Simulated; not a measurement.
# Cd2Cu2F8, PBE with spin-orbit coupling: a self-consistent calculation at fixed positions

Program: an electronic-structure code (development build), plane waves with its own PAW datasets. The cell is strained, with displaced atoms. It was generated, and needn't be a real material.

## Input

Lengths are in Å, energies in eV and positions fractional. Keys for the starting density, mixing and convergence are left out.

```yaml
crystal:
  lattice:
    - [0.021157, 5.315665, 0.011496]
    - [5.301756, 0.021157, -0.036925]
    - [2.697217, 2.657277, -5.176503]
  atoms:
    - { symbol: Cd, position: [0.217103, 0.266126, 0.499369] }
    - { symbol: Cd, position: [0.735394, 0.775889, 0.48887] }
    - { symbol: Cu, position: [0.483189, 0.003717, 0.006611] }
    - { symbol: Cu, position: [0.982434, 0.468013, 0.027038] }
    - { symbol: F, position: [0.820385, 0.279889, 0.746498] }
    - { symbol: F, position: [0.257463, 0.391584, 0.771756] }
    - { symbol: F, position: [0.469266, 0.936036, 0.75529] }
    - { symbol: F, position: [0.961581, 0.744869, 0.768157] }
    - { symbol: F, position: [0.653909, 0.525176, 0.30883] }
    - { symbol: F, position: [0.193878, 0.718434, 0.228906] }
    - { symbol: F, position: [0.03425, 0.17984, 0.259527] }
    - { symbol: F, position: [0.576235, 0.040925, 0.245111] }
kpoints:
  mp_grid: { grid: [4, 4, 4], shift: [0.5, 0.5, 0.5] }
magnetization:
  noncollinear: true
  spin_orbit: true
scf:
  occupations: { method: fermi_dirac }
hamiltonian:
  pseudopotentials: { kind: paw_fr }
  xc: pbe
basis:
  ecutwfc: 420
```

## Result

- Free energy: -36229.9945 eV per cell, -3019.1662 eV per atom (its zero depends on the PAW datasets)
- Energy extrapolated to zero smearing: -36229.8734 eV per cell
- Valence electrons: 134
- k-points at the start of the run: 32
- Spin: spinor wavefunctions, with every site's spin moment under 0.01 μB

Electrons near each atom are the smooth valence density's integral over a sphere (radii in Å: Cd 1.40, Cu 1.40, F 0.96). The spheres may overlap, only waves up to 11 Å⁻¹ are summed, and the values aren't ionic charges.

| Atom | Electrons |
|---|---|
| Cd 1 | 18.63 |
| Cd 2 | 18.67 |
| Cu 3 | 19.59 |
| Cu 4 | 19.72 |
| F 5 | 6.73 |
| F 6 | 6.71 |
| F 7 | 6.72 |
| F 8 | 6.75 |
| F 9 | 6.70 |
| F 10 | 6.76 |
| F 11 | 6.79 |
| F 12 | 6.74 |

Long-wave Fourier components of the smooth valence density, as its integral over the cell times exp(-iG·r), in electrons:

| h k l | d, Å | Re | Im |
|---|---|---|---|
| 0 0 1 | 5.163 | -0.31 | -4.34 |
| 0 1 1 | 4.743 | 2.93 | -2.61 |
| 1 0 0 | 4.735 | 3.37 | 0.93 |
| 1 0 1 | 4.718 | 1.52 | -2.60 |
| 0 1 0 | 4.690 | 2.16 | -5.35 |
| 1 1 1 | 3.769 | -9.78 | -6.75 |
| 1 -1 0 | 3.739 | -12.5 | 9.97 |
| 1 1 2 | 3.054 | -52.2 | -3.61 |
| 1 -1 -1 | 3.047 | -56.7 | -6.99 |
| 1 1 0 | 3.034 | -55.8 | -6.43 |
| 1 -1 1 | 3.010 | -56.0 | -6.96 |
| 0 1 2 | 2.905 | -2.51 | -1.97 |
| 1 0 -1 | 2.895 | -2.19 | -3.80 |
| 1 0 2 | 2.884 | -4.97 | -4.18 |

A later search on this cell and these settings reached a state 40 meV per atom lower, so the state above isn't the ground state.
